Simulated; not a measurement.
# C2H4, B3LYP5: a self-consistent calculation at fixed positions

Program: an electronic-structure code (development build), plane waves with its own PAW datasets. The system is an isolated atom, molecule or cluster in a periodic box.

## Input

Lengths are in Å, energies in eV and positions fractional. Keys for the starting density, mixing and convergence are left out.

```yaml
crystal:
  lattice:
    - [11.235404, 0.0, 0.0]
    - [0.0, 12.012678, 0.0]
    - [0.0, 0.0, 11.008788]
  atoms:
    - { symbol: C, position: [0.505922, 0.465933489, 0.509100498] }
    - { symbol: C, position: [0.556469046, 0.542066937, 0.407041871], spin: 2.0 }
    - { symbol: H, position: [0.402050212, 0.467695153, 0.497367389] }
    - { symbol: H, position: [0.542165716, 0.388418121, 0.501277825] }
    - { symbol: H, position: [0.512833338, 0.510138734, 0.592958129] }
    - { symbol: H, position: [0.597949788, 0.611581879, 0.454956431] }
kpoints:
  mp_grid: { grid: [1, 1, 1], shift: [0, 0, 0] }
magnetization:
  spin_polarized: true
scf:
  occupations: { method: fermi_dirac }
hamiltonian:
  pseudopotentials: { kind: paw }
  xc: b3lyp5
basis:
  ecutwfc: 420
```

## Result

- Free energy: -563.4252 eV per cell, -93.9042 eV per atom (its zero depends on the PAW datasets)
- Energy extrapolated to zero smearing: -563.4252 eV per cell
- Valence electrons: 12
- k-points at the start of the run: 1
- Spin: collinear
- Total spin moment of the cell: about 0.0 μB

Electrons near each atom are the smooth valence density's integral over a sphere (radii in Å: C 1.06, H 0.66). The spheres may overlap, only waves up to 11 Å⁻¹ are summed, and the values aren't ionic charges. The spin moments are the program's own, from other spheres that don't overlap.

| Atom | Electrons | Spin moment, μB |
|---|---|---|
| C 1 | 4.61 | 0.00 |
| C 2 | 3.76 | 0.00 |
| H 3 | 0.77 | 0.01 |
| H 4 | 0.96 | -0.01 |
| H 5 | 0.91 | 0.00 |
| H 6 | 0.89 | 0.00 |

Long-wave Fourier components of the smooth valence density, as its integral over the cell times exp(-iG·r), in electrons:

| h k l | d, Å | Re | Im |
|---|---|---|---|
| 0 1 0 | 12.013 | -10.9 | 0.06 |
| 1 0 0 | 11.235 | -10.9 | 1.83 |
| 0 0 1 | 11.009 | -10.6 | -1.78 |
| 1 1 0 | 8.206 | 9.36 | -1.50 |
| 1 -1 0 | 8.206 | 10.6 | -1.62 |
| 0 1 1 | 8.116 | 10.4 | 1.74 |
| 0 1 -1 | 8.116 | 8.86 | -1.43 |
| 1 0 1 | 7.863 | 10.5 | 0.05 |
| 1 0 -1 | 7.863 | 8.81 | -2.99 |
| 1 1 1 | 6.579 | -9.69 | -0.08 |
| 1 1 -1 | 6.579 | -6.86 | 2.04 |
| 1 -1 1 | 6.579 | -9.42 | -0.15 |
| 1 -1 -1 | 6.579 | -9.24 | 3.12 |
| 0 2 0 | 6.006 | 8.24 | -0.05 |

This state isn't known to be the ground state.
